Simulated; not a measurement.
# Ga2SiMn3Ho3, PBE: a self-consistent calculation at fixed positions

Program: an electronic-structure code (development build), plane waves with its own PAW datasets. The cell is a slab in vacuum. It was generated, and needn't be a real material.

## Input

Lengths are in Å, energies in eV and positions fractional. Keys for the starting density, mixing and convergence are left out.

```yaml
crystal:
  lattice:
    - [4.207897, 0.0, 0.0]
    - [-0.065638, 11.841581, 0.0]
    - [0.0, 0.0, 11.435493]
  atoms:
    - { symbol: Ga, position: [0.970333, 0.204703, 0.102603] }
    - { symbol: Ga, position: [0.026772, 0.523091, 0.09759] }
    - { symbol: Si, position: [0.479076, 0.87376, 0.090193] }
    - { symbol: Mn, position: [0.993425, 0.970578, 0.176892] }
    - { symbol: Mn, position: [0.002118, 0.350321, 0.215666] }
    - { symbol: Mn, position: [0.979894, 0.738568, 0.175036] }
    - { symbol: Ho, position: [0.556478, 0.130292, 0.261698] }
    - { symbol: Ho, position: [0.479064, 0.3644, 0.063143] }
    - { symbol: Ho, position: [0.531325, 0.561752, 0.262224] }
kpoints:
  mp_grid: { grid: [4, 2, 1], shift: [0.0, 0.5, 0.0] }
magnetization:
  spin_polarized: false
scf:
  occupations: { method: fermi_dirac }
  lower_state_search: "off"
hamiltonian:
  pseudopotentials: { kind: paw }
  xc: pbe
basis:
  ecutwfc: 420
```

## Result

- Free energy: -53839.0640 eV per cell, -5982.1182 eV per atom (its zero depends on the PAW datasets)
- Energy extrapolated to zero smearing: -53837.8270 eV per cell
- Valence electrons: 138
- k-points at the start of the run: 4
- Spin: not polarised

Electrons near each atom are the smooth valence density's integral over a sphere (radii in Å: Ga 1.40, Si 1.40, Mn 1.40, Ho 1.40). The spheres may overlap, only waves up to 11 Å⁻¹ are summed, and the values aren't ionic charges.

| Atom | Electrons |
|---|---|
| Ga 1 | 12.33 |
| Ga 2 | 12.16 |
| Si 3 | 2.89 |
| Mn 4 | 14.16 |
| Mn 5 | 14.62 |
| Mn 6 | 14.02 |
| Ho 7 | 18.96 |
| Ho 8 | 19.13 |
| Ho 9 | 18.93 |

Long-wave Fourier components of the smooth valence density, as its integral over the cell times exp(-iG·r), in electrons:

| h k l | d, Å | Re | Im |
|---|---|---|---|
| 0 1 0 | 11.842 | -19.8 | -24.5 |
| 0 0 1 | 11.435 | 55.5 | -105 |
| 0 1 1 | 8.226 | -26.3 | -3.86 |
| 0 1 -1 | 8.226 | 0.97 | -23.8 |
| 0 2 0 | 5.921 | 5.75 | -3.65 |
| 0 0 2 | 5.718 | -43.2 | -59.6 |
| 0 2 1 | 5.258 | -15.2 | 10.3 |
| 0 2 -1 | 5.258 | 9.18 | 23.1 |
| 0 1 2 | 5.149 | -14.3 | 3.14 |
| 0 1 -2 | 5.149 | 1.86 | -11.6 |
| 1 0 0 | 4.208 | 8.39 | 8.51 |
| 0 2 2 | 4.113 | 8.62 | 28.9 |
| 0 2 -2 | 4.113 | -23.4 | 20.1 |
| 1 -1 0 | 3.972 | 7.99 | -6.59 |

This state isn't known to be the ground state.
